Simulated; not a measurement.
# Ir4Pb4Pd4, PBE: a self-consistent calculation at fixed positions

Program: an electronic-structure code (development build), plane waves with its own PAW datasets. The cell is a known structure type with other elements put in, then strained and with its atoms displaced. It was generated, and needn't be a real material.

## Input

Lengths are in Å, energies in eV and positions fractional. Keys for the starting density, mixing and convergence are left out.

```yaml
crystal:
  lattice:
    - [-0.098942, 5.286961, 3.941838]
    - [0.049178, -5.394843, 4.087078]
    - [6.204013, -0.030599, -4.052696]
  atoms:
    - { symbol: Ir, position: [0.678596, 0.639696, 0.25425] }
    - { symbol: Ir, position: [0.340457, 0.344982, 0.719665] }
    - { symbol: Ir, position: [0.143482, 0.617382, 0.243287] }
    - { symbol: Ir, position: [0.388366, 0.891697, 0.756471] }
    - { symbol: Pb, position: [0.716191, 0.31229, 0.976273] }
    - { symbol: Pb, position: [0.356875, 0.747149, 0.048664] }
    - { symbol: Pb, position: [0.51861, 0.602511, 0.540999] }
    - { symbol: Pb, position: [0.078045, 0.973415, 0.45828] }
    - { symbol: Pd, position: [0.860383, 0.55333, 0.703465] }
    - { symbol: Pd, position: [0.811284, 0.119431, 0.281349] }
    - { symbol: Pd, position: [0.892692, 0.066417, 0.767633] }
    - { symbol: Pd, position: [0.286093, 0.148946, 0.24079] }
kpoints:
  mp_grid: { grid: [3, 3, 3], shift: [0.0, 0.0, 0.0] }
magnetization:
  spin_polarized: false
scf:
  occupations: { method: fermi_dirac }
  lower_state_search: "off"
hamiltonian:
  pseudopotentials: { kind: paw }
  xc: pbe
basis:
  ecutwfc: 420
```

## Result

- Free energy: -123248.0514 eV per cell, -10270.6710 eV per atom (its zero depends on the PAW datasets)
- Energy extrapolated to zero smearing: -123247.9334 eV per cell
- Valence electrons: 196
- k-points at the start of the run: 14
- Spin: not polarised

Electrons near each atom are the smooth valence density's integral over a sphere (radii in Å: Ir 1.40, Pb 1.40, Pd 1.40). The spheres may overlap, only waves up to 11 Å⁻¹ are summed, and the values aren't ionic charges.

| Atom | Electrons |
|---|---|
| Ir 1 | 16.01 |
| Ir 2 | 16.03 |
| Ir 3 | 15.97 |
| Ir 4 | 15.86 |
| Pb 5 | 12.38 |
| Pb 6 | 12.30 |
| Pb 7 | 12.43 |
| Pb 8 | 12.73 |
| Pd 9 | 17.21 |
| Pd 10 | 17.20 |
| Pd 11 | 17.06 |
| Pd 12 | 17.07 |

Long-wave Fourier components of the smooth valence density, as its integral over the cell times exp(-iG·r), in electrons:

| h k l | d, Å | Re | Im |
|---|---|---|---|
| 0 0 1 | 6.177 | -6.97 | -2.53 |
| 0 1 0 | 5.769 | 1.16 | 2.98 |
| 0 1 -1 | 5.738 | -6.05 | -2.88 |
| 1 0 -1 | 5.698 | -3.76 | 6.90 |
| 1 0 0 | 5.575 | -2.07 | -0.39 |
| 1 -1 0 | 5.338 | 6.78 | 0.50 |
| 1 -1 -1 | 4.096 | -31.8 | 4.88 |
| 1 1 -1 | 4.013 | -1.28 | 3.22 |
| 1 -1 1 | 3.984 | -28.7 | 2.22 |
| 1 0 -2 | 3.495 | -2.70 | -11.1 |
| 0 1 1 | 3.489 | 3.33 | -7.54 |
| 0 1 -2 | 3.469 | -17.8 | -11.8 |
| 1 0 1 | 3.411 | -11.9 | -2.81 |
| 1 1 -2 | 3.385 | 38.3 | -25.3 |

This state isn't known to be the ground state.
